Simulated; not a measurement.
# K2Sn2Ca2, a composed functional: a self-consistent calculation at fixed positions

Program: an electronic-structure code (development build), plane waves with its own PAW datasets. The cell is a known structure type with other elements put in, at an estimated volume. It was generated, and needn't be a real material.

## Input

Lengths are in Å, energies in eV and positions fractional. Keys for the starting density, mixing and convergence are left out.

```yaml
crystal:
  lattice:
    - [-2.424298, 3.822015, 4.185759]
    - [4.848596, 0.0, 0.0]
    - [2.424298, 3.822015, -4.185759]
  atoms:
    - { symbol: K, position: [0.89909, 0.68259, 0.53391] }
    - { symbol: K, position: [0.46609, 0.68259, 0.10091] }
    - { symbol: Sn, position: [0.3206, 0.013, 0.2946] }
    - { symbol: Sn, position: [0.7054, 0.013, 0.6794] }
    - { symbol: Ca, position: [0.3058, 0.3058, 0.6942] }
    - { symbol: Ca, position: [0.8876, 0.3876, 0.1124] }
kpoints:
  mp_grid: { grid: [3, 4, 3], shift: [0.5, 0.0, 0.5] }
magnetization:
  spin_polarized: false
scf:
  occupations: { method: fermi_dirac }
  lower_state_search: "off"
hamiltonian:
  pseudopotentials: { kind: paw }
  xc: { exchange: r2scan, correlation: pbesol }
basis:
  ecutwfc: 500
```

## Result

- Free energy: -18835.0638 eV per cell, -3139.1773 eV per atom (its zero depends on the PAW datasets)
- Energy extrapolated to zero smearing: -18835.0112 eV per cell
- Valence electrons: 66
- k-points at the start of the run: 14
- Spin: not polarised

Electrons near each atom are the smooth valence density's integral over a sphere (radii in Å: K 1.40, Sn 1.40, Ca 1.40). The spheres may overlap, only waves up to 11 Å⁻¹ are summed, and the values aren't ionic charges.

| Atom | Electrons |
|---|---|
| K 1 | 8.13 |
| K 2 | 8.13 |
| Sn 3 | 12.48 |
| Sn 4 | 12.48 |
| Ca 5 | 8.45 |
| Ca 6 | 8.42 |

Long-wave Fourier components of the smooth valence density, as its integral over the cell times exp(-iG·r), in electrons:

| h k l | d, Å | Re | Im |
|---|---|---|---|
| 0 0 1 | 5.645 | -6.34 | -1.11 |
| 1 0 0 | 5.645 | -6.34 | 1.11 |
| 0 1 0 | 4.196 | 7.85 | -1.49 |
| 1 -1 -1 | 4.196 | 7.85 | -1.49 |
| 1 0 -1 | 4.186 | 7.97 | -1.26 |
| 0 1 1 | 4.094 | -4.61 | 0.00 |
| 1 -1 0 | 4.094 | -4.61 | 0.00 |
| 1 0 1 | 3.822 | -13.2 | 0.00 |
| 0 1 -1 | 2.927 | -11.9 | -2.57 |
| 1 1 0 | 2.927 | -11.9 | -2.57 |
| 1 -1 -2 | 2.927 | -11.9 | -2.57 |
| 2 -1 -1 | 2.927 | -11.9 | -2.57 |
| 0 1 2 | 2.825 | -13.8 | 15.4 |
| 1 1 1 | 2.825 | -13.8 | -15.4 |

This state isn't known to be the ground state.
